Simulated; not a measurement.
# Zn4Te8Ca4Mn, a composed functional: a self-consistent calculation at fixed positions

Program: an electronic-structure code (development build), plane waves with its own PAW datasets. The cell is a crystal's, with a point defect. It was generated, and needn't be a real material.

## Input

Lengths are in Å, energies in eV and positions fractional. Keys for the starting density, mixing and convergence are left out.

```yaml
crystal:
  lattice:
    - [6.35273, 3.675023, 0.014513]
    - [-4.196993, 7.283951, -0.026805]
    - [0.015295, -2.44669, 7.51597]
  atoms:
    - { symbol: Zn, position: [0.999203, 0.997215, 0.995978] }
    - { symbol: Zn, position: [0.995262, 0.495201, 0.003423] }
    - { symbol: Zn, position: [0.504576, 0.74389, 0.001762] }
    - { symbol: Zn, position: [0.500111, 0.242305, 0.992705] }
    - { symbol: Te, position: [0.130919, 0.192205, 0.778427] }
    - { symbol: Te, position: [0.133926, 0.699261, 0.787327] }
    - { symbol: Te, position: [0.628702, 0.946626, 0.782139] }
    - { symbol: Te, position: [0.628088, 0.448482, 0.792985] }
    - { symbol: Te, position: [0.363191, 0.552544, 0.215204] }
    - { symbol: Te, position: [0.374905, 0.050813, 0.222631] }
    - { symbol: Te, position: [0.873675, 0.300932, 0.219867] }
    - { symbol: Te, position: [0.881202, 0.809506, 0.227414] }
    - { symbol: Ca, position: [0.250509, 0.376432, 0.502843] }
    - { symbol: Ca, position: [0.249627, 0.873973, 0.500302] }
    - { symbol: Ca, position: [0.746809, 0.129154, 0.500892] }
    - { symbol: Ca, position: [0.754501, 0.619581, 0.500141] }
    - { symbol: Mn, position: [0.800521, 0.197986, 0.873511] }
kpoints:
  mp_grid: { grid: [3, 3, 3], shift: [0.5, 0.0, 0.5] }
magnetization:
  spin_polarized: false
scf:
  occupations: { method: cold, width: 0.0788 }
  lower_state_search: "off"
hamiltonian:
  pseudopotentials: { kind: paw }
  xc: { exchange: slater, correlation: pbe }
basis:
  ecutwfc: 420
```

## Result

- Free energy: -77825.3685 eV per cell, -4577.9629 eV per atom (its zero depends on the PAW datasets)
- Energy extrapolated to zero smearing: -77825.3677 eV per cell
- Valence electrons: 231
- k-points at the start of the run: 14
- Spin: not polarised

Electrons near each atom are the smooth valence density's integral over a sphere (radii in Å: Zn 1.40, Te 1.40, Ca 1.40, Mn 1.40). The spheres may overlap, only waves up to 11 Å⁻¹ are summed, and the values aren't ionic charges.

| Atom | Electrons |
|---|---|
| Zn 1 | 11.11 |
| Zn 2 | 11.02 |
| Zn 3 | 10.98 |
| Zn 4 | 11.11 |
| Te 5 | 14.11 |
| Te 6 | 14.07 |
| Te 7 | 14.20 |
| Te 8 | 14.11 |
| Te 9 | 14.07 |
| Te 10 | 14.08 |
| Te 11 | 14.13 |
| Te 12 | 14.08 |
| Ca 13 | 8.38 |
| Ca 14 | 8.40 |
| Ca 15 | 8.46 |
| Ca 16 | 8.37 |
| Mn 17 | 14.92 |

Long-wave Fourier components of the smooth valence density, as its integral over the cell times exp(-iG·r), in electrons:

| h k l | d, Å | Re | Im |
|---|---|---|---|
| 0 1 0 | 8.082 | 5.58 | -13.6 |
| 0 0 1 | 7.511 | 42.5 | 10.0 |
| 1 0 0 | 7.248 | 5.02 | 12.4 |
| 0 1 -1 | 6.459 | -7.81 | -12.3 |
| 1 0 -1 | 5.680 | 11.1 | 8.03 |
| 1 -1 0 | 5.511 | -11.8 | 7.59 |
| 1 1 0 | 5.288 | 14.6 | 0.68 |
| 1 1 -1 | 5.086 | 9.74 | -9.81 |
| 0 1 1 | 4.874 | 10.9 | -5.04 |
| 1 0 1 | 4.849 | -7.11 | 10.2 |
| 1 -1 1 | 4.596 | -11.6 | -0.07 |
| 1 -1 -1 | 4.305 | -2.24 | 10.9 |
| 0 2 -1 | 4.054 | -12.2 | 1.63 |
| 0 2 0 | 4.041 | -8.41 | -7.79 |

This state isn't known to be the ground state.
